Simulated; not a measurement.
# N2CaC, B3LYP: a self-consistent calculation at fixed positions

Program: an electronic-structure code (development build), plane waves with its own PAW datasets. The cell matches entry 4124626 of the Crystallography Open Database, at 1.047 times its volume per atom.

## Input

Lengths are in Å, energies in eV and positions fractional. Keys for the starting density, mixing and convergence are left out.

```yaml
crystal:
  lattice:
    - [1.278074, -3.51911, 0.0]
    - [0.0, 1.991641, -3.170334]
    - [4.205826, 3.51911, 0.0]
  atoms:
    - { symbol: "N", position: [0.422, 0.578, 0.266] }
    - { symbol: "N", position: [0.578, 0.422, 0.734] }
    - { symbol: Ca, position: [0.0, 0.0, 0.0] }
    - { symbol: C, position: [0.5, 0.5, 0.5] }
kpoints:
  mp_grid: { grid: [4, 4, 2], shift: [0, 0, 0] }
magnetization:
  spin_polarized: false
scf:
  occupations: { method: fermi_dirac }
hamiltonian:
  pseudopotentials: { kind: paw }
  xc: b3lyp
basis:
  ecutwfc: 420
```

## Result

The hybrid ran on the mesh above. Its free energy and density were then corrected to a 6×6×4 mesh, by adding the change that a BLYP run showed between the two meshes.

- Free energy: -2849.9994 eV per cell, -712.4999 eV per atom (its zero depends on the PAW datasets)
- Valence electrons: 24
- k-points at the start of the run: 14
- Spin: not polarised

Electrons near each atom are the smooth valence density's integral over a sphere (radii in Å: N 1.02, Ca 1.40, C 1.06). The spheres may overlap, only waves up to 11 Å⁻¹ are summed, and the values aren't ionic charges.

| Atom | Electrons |
|---|---|
| N 1 | 5.48 |
| N 2 | 5.48 |
| Ca 3 | 8.39 |
| C 4 | 5.60 |

Long-wave Fourier components of the smooth valence density, as its integral over the cell times exp(-iG·r), in electrons:

| h k l | d, Å | Re | Im |
|---|---|---|---|
| 0 0 1 | 5.040 | 3.72 | 0.00 |
| 0 1 0 | 3.170 | -2.92 | 0.00 |
| 1 0 0 | 3.170 | -2.92 | 0.00 |
| 1 -1 -1 | 3.170 | -2.92 | 0.00 |
| 1 -1 0 | 2.980 | 11.6 | 0.00 |
| 0 1 1 | 2.980 | 11.6 | 0.00 |
| 1 0 -1 | 2.980 | 11.6 | 0.00 |
| 0 0 2 | 2.520 | 0.56 | 0.00 |
| 0 1 -1 | 2.461 | 4.11 | 0.00 |
| 1 0 1 | 2.461 | 4.11 | 0.00 |
| 1 -1 -2 | 2.461 | 4.11 | 0.00 |
| 0 1 2 | 2.212 | 6.68 | 0.00 |
| 1 -1 1 | 2.212 | 6.68 | 0.00 |
| 1 0 -2 | 2.212 | 6.68 | 0.00 |

This state isn't known to be the ground state.
